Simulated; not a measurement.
# Os8Y4, PBE: a self-consistent calculation at fixed positions

Program: an electronic-structure code (development build), plane waves with its own PAW datasets. The cell is a known structure type with other elements put in, at an estimated volume. It was generated, and needn't be a real material.

## Input

Lengths are in Å, energies in eV and positions fractional. Keys for the starting density, mixing and convergence are left out.

```yaml
crystal:
  lattice:
    - [5.222801, 0.0, 0.0]
    - [-2.611401, 4.523079, 0.0]
    - [0.0, 0.0, 8.678157]
  atoms:
    - { symbol: Os, position: [0.0, 0.0, 0.0] }
    - { symbol: Os, position: [0.0, 0.0, 0.5] }
    - { symbol: Os, position: [0.833, 0.666, 0.25] }
    - { symbol: Os, position: [0.167, 0.833, 0.75] }
    - { symbol: Os, position: [0.334, 0.167, 0.25] }
    - { symbol: Os, position: [0.167, 0.334, 0.75] }
    - { symbol: Os, position: [0.833, 0.167, 0.25] }
    - { symbol: Os, position: [0.666, 0.833, 0.75] }
    - { symbol: "Y", position: [0.3333, 0.6667, 0.063] }
    - { symbol: "Y", position: [0.6666, 0.3333, 0.563] }
    - { symbol: "Y", position: [0.3333, 0.6667, 0.437] }
    - { symbol: "Y", position: [0.6667, 0.3334, 0.937] }
kpoints:
  mp_grid: { grid: [4, 4, 2], shift: [0.0, 0.0, 0.5] }
magnetization:
  spin_polarized: false
scf:
  occupations: { method: fermi_dirac }
  lower_state_search: "off"
hamiltonian:
  pseudopotentials: { kind: paw }
  xc: pbe
basis:
  ecutwfc: 420
```

## Result

- Free energy: -106473.9726 eV per cell, -8872.8310 eV per atom (its zero depends on the PAW datasets)
- Energy extrapolated to zero smearing: -106473.7421 eV per cell
- Valence electrons: 172
- k-points at the start of the run: 10
- Spin: not polarised

Electrons near each atom are the smooth valence density's integral over a sphere (radii in Å: Os 1.40, Y 1.40). The spheres may overlap, only waves up to 11 Å⁻¹ are summed, and the values aren't ionic charges.

| Atom | Electrons |
|---|---|
| Os 1 | 15.12 |
| Os 2 | 15.12 |
| Os 3 | 15.14 |
| Os 4 | 15.14 |
| Os 5 | 15.14 |
| Os 6 | 15.14 |
| Os 7 | 15.14 |
| Os 8 | 15.14 |
| Y 9 | 9.12 |
| Y 10 | 9.12 |
| Y 11 | 9.12 |
| Y 12 | 9.12 |

Long-wave Fourier components of the smooth valence density, as its integral over the cell times exp(-iG·r), in electrons:

| h k l | d, Å | Re | Im |
|---|---|---|---|
| 1 -1 0 | 4.523 | 21.4 | 0.00 |
| 1 0 0 | 4.523 | 21.4 | 0.00 |
| 0 1 0 | 4.523 | 21.4 | 0.00 |
| 0 0 2 | 4.339 | -27.2 | 0.00 |
| 1 -1 1 | 4.011 | -10.6 | 0.00 |
| 1 -1 -1 | 4.011 | 10.6 | 0.00 |
| 1 0 1 | 4.011 | 10.6 | 0.00 |
| 1 0 -1 | 4.011 | -10.6 | 0.00 |
| 0 1 1 | 4.011 | -10.6 | 0.00 |
| 0 1 -1 | 4.011 | 10.6 | 0.00 |
| 1 -1 2 | 3.131 | 1.95 | 0.00 |
| 1 -1 -2 | 3.131 | 1.95 | 0.00 |
| 0 1 2 | 3.131 | 1.95 | 0.00 |
| 0 1 -2 | 3.131 | 1.96 | 0.00 |

This state isn't known to be the ground state.
